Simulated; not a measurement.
# Au2Lu2Tm2, HSE06: a self-consistent calculation at fixed positions

Program: an electronic-structure code (development build), plane waves with its own PAW datasets. The cell is a known structure type with other elements put in, at an estimated volume. It was generated, and needn't be a real material.

## Input

Lengths are in Å, energies in eV and positions fractional. Keys for the starting density, mixing and convergence are left out.

```yaml
crystal:
  lattice:
    - [2.13793, 3.703, 0.0]
    - [-2.13793, 3.703, 0.0]
    - [0.0, 0.0, 8.967709]
  atoms:
    - { symbol: Au, position: [0.3333, 0.3334, 0.25] }
    - { symbol: Au, position: [0.6666, 0.6667, 0.75] }
    - { symbol: Lu, position: [0.0, 0.0, 0.0] }
    - { symbol: Lu, position: [0.0, 0.0, 0.5] }
    - { symbol: Tm, position: [0.3333, 0.3334, 0.75] }
    - { symbol: Tm, position: [0.6666, 0.6667, 0.25] }
kpoints:
  mp_grid: { grid: [3, 3, 1], shift: [0, 0, 0] }
magnetization:
  spin_polarized: false
scf:
  occupations: { method: methfessel_paxton, width: 0.0331 }
hamiltonian:
  pseudopotentials: { kind: paw }
  xc: hse06
basis:
  ecutwfc: 420
```

## Result

The hybrid ran on the mesh above. Its free energy and density were then corrected to a 5×5×2 mesh, by adding the change that a PBE run showed between the two meshes.

- Free energy: -81584.9185 eV per cell, -13597.4864 eV per atom (its zero depends on the PAW datasets)
- Valence electrons: 134
- Spin: not polarised

Electrons near each atom are the smooth valence density's integral over a sphere (radii in Å: Au 1.40, Lu 1.40, Tm 1.40). The spheres may overlap, only waves up to 11 Å⁻¹ are summed, and the values aren't ionic charges.

| Atom | Electrons |
|---|---|
| Au 1 | 18.28 |
| Au 2 | 18.28 |
| Lu 3 | 22.74 |
| Lu 4 | 22.74 |
| Tm 5 | 21.36 |
| Tm 6 | 21.36 |

Long-wave Fourier components of the smooth valence density, as its integral over the cell times exp(-iG·r), in electrons:

| h k l | d, Å | Re | Im |
|---|---|---|---|
| 0 0 2 | 4.484 | -27.0 | 0.03 |
| 0 1 0 | 3.703 | 6.90 | 0.01 |
| 1 0 0 | 3.703 | 6.90 | -0.01 |
| 1 1 0 | 3.703 | 6.92 | 0.00 |
| 0 1 1 | 3.423 | 6.54 | -0.02 |
| 0 1 -1 | 3.423 | -6.54 | -0.02 |
| 1 0 1 | 3.423 | 6.54 | -0.02 |
| 1 0 -1 | 3.423 | -6.54 | -0.02 |
| 1 1 1 | 3.423 | -6.54 | 0.02 |
| 1 1 -1 | 3.423 | 6.54 | 0.02 |
| 0 1 2 | 2.855 | 59.5 | -0.03 |
| 0 1 -2 | 2.855 | 59.5 | 0.01 |
| 1 0 2 | 2.855 | 59.5 | -0.01 |
| 1 0 -2 | 2.855 | 59.5 | 0.03 |

This state isn't known to be the ground state.
